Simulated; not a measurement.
# O7Ca3Mn2, PBE: a self-consistent calculation at fixed positions

Program: an electronic-structure code (development build), plane waves with its own PAW datasets. The cell is strained, with displaced atoms. It was generated, and needn't be a real material.

## Input

Lengths are in Å, energies in eV and positions fractional. Keys for the starting density, mixing and convergence are left out.

```yaml
crystal:
  lattice:
    - [-0.005921, 3.755648, -0.077006]
    - [3.824417, -0.005921, -0.009168]
    - [1.933418, 2.077888, -10.228328]
  atoms:
    - { symbol: O, position: [0.893323, 0.030476, 0.983835] }
    - { symbol: Ca, position: [0.312867, 0.325581, 0.36657] }
    - { symbol: Ca, position: [0.742791, 0.649777, 0.619878] }
    - { symbol: O, position: [0.652279, 0.113071, 0.80737] }
    - { symbol: O, position: [0.158212, 0.581252, 0.810467] }
    - { symbol: O, position: [0.404909, 0.001715, 0.168817] }
    - { symbol: O, position: [0.887963, 0.433952, 0.172804] }
    - { symbol: Mn, position: [0.166901, 0.07264, 0.797094] }
    - { symbol: Mn, position: [0.922812, 0.944639, 0.182569] }
    - { symbol: O, position: [0.177941, 0.225494, 0.605155] }
    - { symbol: O, position: [0.7382, 0.889052, 0.416494] }
    - { symbol: Ca, position: [0.495577, 0.550604, 0.001039] }
kpoints:
  mp_grid: { grid: [5, 5, 2], shift: [0.5, 0.0, 0.5] }
magnetization:
  spin_polarized: true
scf:
  occupations: { method: fermi_dirac }
hamiltonian:
  pseudopotentials: { kind: paw }
  xc: pbe
basis:
  ecutwfc: 420
```

## Result

- Free energy: -17229.0949 eV per cell, -1435.7579 eV per atom (its zero depends on the PAW datasets)
- Energy extrapolated to zero smearing: -17229.0709 eV per cell
- Valence electrons: 102
- k-points at the start of the run: 25
- Spin: collinear
- Total spin moment of the cell: about 6.0 μB

Electrons near each atom are the smooth valence density's integral over a sphere (radii in Å: O 0.95, Ca 1.40, Mn 1.40). The spheres may overlap, only waves up to 11 Å⁻¹ are summed, and the values aren't ionic charges. The spin moments are the program's own, from other spheres that don't overlap.

| Atom | Electrons | Spin moment, μB |
|---|---|---|
| O 1 | 5.60 | -0.12 |
| Ca 2 | 8.43 | 0.00 |
| Ca 3 | 8.56 | 0.00 |
| O 4 | 5.68 | 0.02 |
| O 5 | 5.68 | 0.10 |
| O 6 | 5.73 | 0.09 |
| O 7 | 5.70 | 0.07 |
| Mn 8 | 15.56 | 2.26 |
| Mn 9 | 15.32 | 2.54 |
| O 10 | 5.60 | 0.02 |
| O 11 | 5.57 | 0.01 |
| Ca 12 | 8.50 | 0.01 |

Long-wave Fourier components of the smooth valence density, as its integral over the cell times exp(-iG·r), in electrons:

| h k l | d, Å | Re | Im |
|---|---|---|---|
| 0 0 1 | 10.179 | 12.3 | 1.94 |
| 0 0 2 | 5.089 | -16.1 | -3.87 |
| 0 1 1 | 3.762 | 10.9 | -1.03 |
| 0 1 0 | 3.755 | 17.3 | -5.19 |
| 1 0 1 | 3.718 | 14.2 | 0.65 |
| 1 0 0 | 3.665 | 11.6 | -0.23 |
| 0 0 3 | 3.393 | -15.4 | -5.13 |
| 1 0 2 | 3.342 | -0.36 | 1.72 |
| 0 1 2 | 3.339 | -6.16 | 6.80 |
| 0 1 -1 | 3.325 | 2.48 | 3.22 |
| 1 0 -1 | 3.230 | -7.01 | 0.75 |
| 1 0 3 | 2.817 | -21.5 | 6.51 |
| 0 1 3 | 2.794 | -23.1 | -4.88 |
| 0 1 -2 | 2.781 | -18.4 | 3.85 |

This state isn't known to be the ground state.
